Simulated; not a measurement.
# Cs2Gd2S4, PBE: a self-consistent calculation at fixed positions

Program: an electronic-structure code (development build), plane waves with its own PAW datasets. The cell is strained, with displaced atoms. It was generated, and needn't be a real material.

## Input

Lengths are in Å, energies in eV and positions fractional. Keys for the starting density, mixing and convergence are left out.

```yaml
crystal:
  lattice:
    - [1.9829, 3.441432, 0.000661]
    - [-2.000195, 3.451418, -0.002723]
    - [0.01317, -0.004633, 15.534003]
  atoms:
    - { symbol: Cs, position: [0.305143, 0.376088, 0.254836] }
    - { symbol: Cs, position: [0.658988, 0.700368, 0.744332] }
    - { symbol: Gd, position: [0.980866, 0.956402, 0.006044] }
    - { symbol: Gd, position: [0.048993, 0.960294, 0.501526] }
    - { symbol: S, position: [0.350662, 0.348697, 0.605008] }
    - { symbol: S, position: [0.53695, 0.750904, 0.096602] }
    - { symbol: S, position: [0.363699, 0.29764, 0.904074] }
    - { symbol: S, position: [0.575802, 0.708441, 0.387604] }
kpoints:
  mp_grid: { grid: [5, 5, 2], shift: [0.0, 0.5, 0.5] }
magnetization:
  spin_polarized: false
scf:
  occupations: { method: fermi_dirac }
  lower_state_search: "off"
hamiltonian:
  pseudopotentials: { kind: paw }
  xc: pbe
basis:
  ecutwfc: 420
```

## Result

- Free energy: -33612.1672 eV per cell, -4201.5209 eV per atom (its zero depends on the PAW datasets)
- Energy extrapolated to zero smearing: -33611.3328 eV per cell
- Valence electrons: 78
- k-points at the start of the run: 25
- Spin: not polarised

Electrons near each atom are the smooth valence density's integral over a sphere (radii in Å: Cs 1.40, Gd 1.40, S 1.32). The spheres may overlap, only waves up to 11 Å⁻¹ are summed, and the values aren't ionic charges.

| Atom | Electrons |
|---|---|
| Cs 1 | 6.77 |
| Cs 2 | 6.75 |
| Gd 3 | 15.96 |
| Gd 4 | 15.84 |
| S 5 | 5.41 |
| S 6 | 5.48 |
| S 7 | 5.35 |
| S 8 | 5.41 |

Long-wave Fourier components of the smooth valence density, as its integral over the cell times exp(-iG·r), in electrons:

| h k l | d, Å | Re | Im |
|---|---|---|---|
| 0 0 1 | 15.534 | -0.02 | -0.73 |
| 0 0 2 | 7.767 | 23.7 | -1.50 |
| 0 0 3 | 5.178 | 3.18 | -0.87 |
| 0 0 4 | 3.884 | 21.2 | -2.90 |
| 0 1 0 | 3.456 | 14.9 | 7.74 |
| 1 1 0 | 3.446 | 14.1 | 3.82 |
| 1 0 0 | 3.441 | 8.88 | -5.50 |
| 0 1 -1 | 3.375 | 0.24 | 0.04 |
| 0 1 1 | 3.372 | 2.59 | 0.06 |
| 1 1 -1 | 3.365 | -0.60 | 6.53 |
| 1 1 1 | 3.364 | -2.32 | 2.95 |
| 1 0 1 | 3.361 | -2.31 | 4.60 |
| 1 0 -1 | 3.359 | 2.15 | 4.18 |
| 0 1 -2 | 3.160 | 22.9 | 5.72 |

This state isn't known to be the ground state.
